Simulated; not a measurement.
# MnKCs2Se6, PBE: a self-consistent calculation at fixed positions

Program: an electronic-structure code (development build), plane waves with its own PAW datasets. The cell is a known structure type with other elements put in, then strained and with its atoms displaced. It was generated, and needn't be a real material.

## Input

Lengths are in Å, energies in eV and positions fractional. Keys for the starting density, mixing and convergence are left out.

```yaml
crystal:
  lattice:
    - [0.002072, 5.380899, 5.24555]
    - [5.01597, 0.014591, 5.23303]
    - [4.916694, 5.269104, 0.113866]
  atoms:
    - { symbol: Mn, position: [0.998159, 0.006815, 0.999998] }
    - { symbol: K, position: [0.498959, 0.49969, 0.498845] }
    - { symbol: Cs, position: [0.250235, 0.251676, 0.250021] }
    - { symbol: Cs, position: [0.750389, 0.752642, 0.74376] }
    - { symbol: Se, position: [0.214066, 0.213482, 0.786429] }
    - { symbol: Se, position: [0.787907, 0.792663, 0.209664] }
    - { symbol: Se, position: [0.799336, 0.205617, 0.212794] }
    - { symbol: Se, position: [0.212281, 0.786529, 0.790524] }
    - { symbol: Se, position: [0.206897, 0.786887, 0.212878] }
    - { symbol: Se, position: [0.784573, 0.210683, 0.797207] }
kpoints:
  mp_grid: { grid: [3, 3, 3], shift: [0.5, 0.5, 0.5] }
magnetization:
  spin_polarized: false
scf:
  occupations: { method: fermi_dirac }
  lower_state_search: "off"
hamiltonian:
  pseudopotentials: { kind: paw }
  xc: pbe
basis:
  ecutwfc: 420
```

## Result

- Free energy: -49593.6483 eV per cell, -4959.3648 eV per atom (its zero depends on the PAW datasets)
- Energy extrapolated to zero smearing: -49593.3684 eV per cell
- Valence electrons: 138
- k-points at the start of the run: 14
- Spin: not polarised

Electrons near each atom are the smooth valence density's integral over a sphere (radii in Å: Mn 1.40, K 1.40, Cs 1.40, Se 1.40). The spheres may overlap, only waves up to 11 Å⁻¹ are summed, and the values aren't ionic charges.

| Atom | Electrons |
|---|---|
| Mn 1 | 16.30 |
| K 2 | 7.96 |
| Cs 3 | 6.72 |
| Cs 4 | 6.72 |
| Se 5 | 15.07 |
| Se 6 | 15.05 |
| Se 7 | 15.23 |
| Se 8 | 15.10 |
| Se 9 | 15.03 |
| Se 10 | 15.04 |

Long-wave Fourier components of the smooth valence density, as its integral over the cell times exp(-iG·r), in electrons:

| h k l | d, Å | Re | Im |
|---|---|---|---|
| 1 1 1 | 5.994 | 27.0 | -0.73 |
| 1 0 0 | 5.987 | 27.3 | -0.06 |
| 0 1 0 | 5.977 | 27.1 | -0.48 |
| 0 0 1 | 5.821 | 26.9 | -0.25 |
| 1 0 1 | 5.316 | 39.4 | -0.99 |
| 1 1 0 | 5.180 | 38.9 | 1.11 |
| 0 1 1 | 4.964 | 39.0 | -1.74 |
| 2 1 1 | 3.756 | 7.38 | -1.75 |
| 0 1 -1 | 3.666 | 7.22 | -0.12 |
| 1 -1 0 | 3.663 | 7.58 | 1.96 |
| 1 2 1 | 3.621 | 6.91 | 0.06 |
| 1 1 2 | 3.594 | 7.25 | 1.26 |
| 1 0 -1 | 3.548 | 6.90 | 2.31 |
| 2 0 1 | 3.210 | 1.87 | -0.73 |

This state isn't known to be the ground state.
